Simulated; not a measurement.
# SeYb, r2SCAN: a self-consistent calculation at fixed positions

Program: an electronic-structure code (development build), plane waves with its own PAW datasets. The cell is a known structure type with other elements put in, then strained and with its atoms displaced. It was generated, and needn't be a real material.

## Input

Lengths are in Å, energies in eV and positions fractional. Keys for the starting density, mixing and convergence are left out.

```yaml
crystal:
  lattice:
    - [-0.01863, 3.076294, 2.955483]
    - [3.027365, 0.016599, 2.920255]
    - [3.070993, 3.084694, -0.027029]
  atoms:
    - { symbol: Se, position: [0.478498, 0.497468, 0.511297] }
    - { symbol: Yb, position: [0.954645, 0.005297, 0.991213] }
kpoints:
  mp_grid: { grid: [5, 5, 5], shift: [0.5, 0.0, 0.5] }
magnetization:
  spin_polarized: false
scf:
  occupations: { method: fermi_dirac, width: 0.0149 }
  lower_state_search: standard
hamiltonian:
  pseudopotentials: { kind: paw }
  xc: r2scan
basis:
  ecutwfc: 500
```

## Result

- Free energy: -19288.3517 eV per cell, -9644.1759 eV per atom (its zero depends on the PAW datasets)
- Energy extrapolated to zero smearing: -19288.3514 eV per cell
- Valence electrons: 40
- k-points at the start of the run: 63
- Spin: not polarised

Electrons near each atom are the smooth valence density's integral over a sphere (radii in Å: Se 1.40, Yb 1.40). The spheres may overlap, only waves up to 11 Å⁻¹ are summed, and the values aren't ionic charges.

| Atom | Electrons |
|---|---|
| Se 1 | 15.14 |
| Yb 2 | 22.00 |

Long-wave Fourier components of the smooth valence density, as its integral over the cell times exp(-iG·r), in electrons:

| h k l | d, Å | Re | Im |
|---|---|---|---|
| 0 0 1 | 3.524 | 5.87 | 1.85 |
| 1 0 0 | 3.512 | 5.26 | 3.42 |
| 1 1 1 | 3.482 | 5.06 | 4.45 |
| 0 1 0 | 3.457 | 5.84 | -0.79 |
| 1 0 1 | 3.072 | 26.9 | 6.30 |
| 0 1 1 | 3.058 | 27.8 | -0.24 |
| 1 1 0 | 2.951 | 26.5 | 5.70 |
| 1 1 2 | 2.176 | 20.6 | 4.71 |
| 1 -1 0 | 2.158 | 20.6 | 5.05 |
| 1 0 -1 | 2.146 | 20.7 | 4.63 |
| 2 1 1 | 2.131 | 18.7 | 8.90 |
| 0 1 -1 | 2.125 | 20.9 | -0.42 |
| 1 2 1 | 2.102 | 20.2 | 4.19 |
| 0 1 2 | 1.853 | 3.94 | 1.75 |

This state isn't known to be the ground state.
